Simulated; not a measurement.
# HfSnCo, a composed functional: a self-consistent calculation at fixed positions

Program: an electronic-structure code (development build), plane waves with its own PAW datasets. The cell is a known structure type with other elements put in, then strained and with its atoms displaced. It was generated, and needn't be a real material.

## Input

Lengths are in Å, energies in eV and positions fractional. Keys for the starting density, mixing and convergence are left out.

```yaml
crystal:
  lattice:
    - [-0.045719, 3.01512, 3.006853]
    - [2.982747, -0.000109, 2.961244]
    - [2.997242, 2.984006, -0.014604]
  atoms:
    - { symbol: Hf, position: [0.241747, 0.234185, 0.250862] }
    - { symbol: Sn, position: [0.938063, 0.008828, 0.068709] }
    - { symbol: Co, position: [0.521414, 0.523932, 0.479165] }
kpoints:
  mp_grid: { grid: [3, 3, 3], shift: [0, 0, 0] }
magnetization:
  spin_polarized: false
scf:
  occupations: { method: cold, width: 0.294 }
hamiltonian:
  pseudopotentials: { kind: paw }
  xc: { preset: r2scan0, exx: 0.1 }
basis:
  ecutwfc: 500
```

## Result

The hybrid ran on the mesh above. Its free energy and density were then corrected to a 5×5×5 mesh, by adding the change that an r2SCAN run showed between the two meshes.

- Free energy: -26896.9391 eV per cell, -8965.6464 eV per atom (its zero depends on the PAW datasets)
- Valence electrons: 57
- k-points at the start of the run: 14
- Spin: not polarised

Electrons near each atom are the smooth valence density's integral over a sphere (radii in Å: Hf 1.40, Sn 1.40, Co 1.39). The spheres may overlap, only waves up to 11 Å⁻¹ are summed, and the values aren't ionic charges.

| Atom | Electrons |
|---|---|
| Hf 1 | 24.54 |
| Sn 2 | 12.82 |
| Co 3 | 16.91 |

Long-wave Fourier components of the smooth valence density, as its integral over the cell times exp(-iG·r), in electrons:

| h k l | d, Å | Re | Im |
|---|---|---|---|
| 1 0 0 | 3.513 | -3.97 | -13.7 |
| 0 0 1 | 3.465 | -5.19 | -24.6 |
| 1 1 1 | 3.442 | -7.03 | 19.9 |
| 0 1 0 | 3.442 | -2.36 | -17.3 |
| 0 1 1 | 3.012 | 2.51 | -5.75 |
| 1 0 1 | 2.999 | 3.41 | -1.21 |
| 1 1 0 | 2.991 | 2.61 | -3.56 |
| 1 0 -1 | 2.144 | 26.8 | 2.26 |
| 1 -1 0 | 2.136 | 28.2 | 1.99 |
| 2 1 1 | 2.129 | 27.8 | 1.28 |
| 1 1 2 | 2.115 | 27.7 | -1.26 |
| 0 1 -1 | 2.107 | 27.7 | 0.62 |
| 1 2 1 | 2.102 | 27.5 | -0.74 |
| 1 -1 -1 | 1.831 | -5.35 | 15.3 |

This state isn't known to be the ground state.
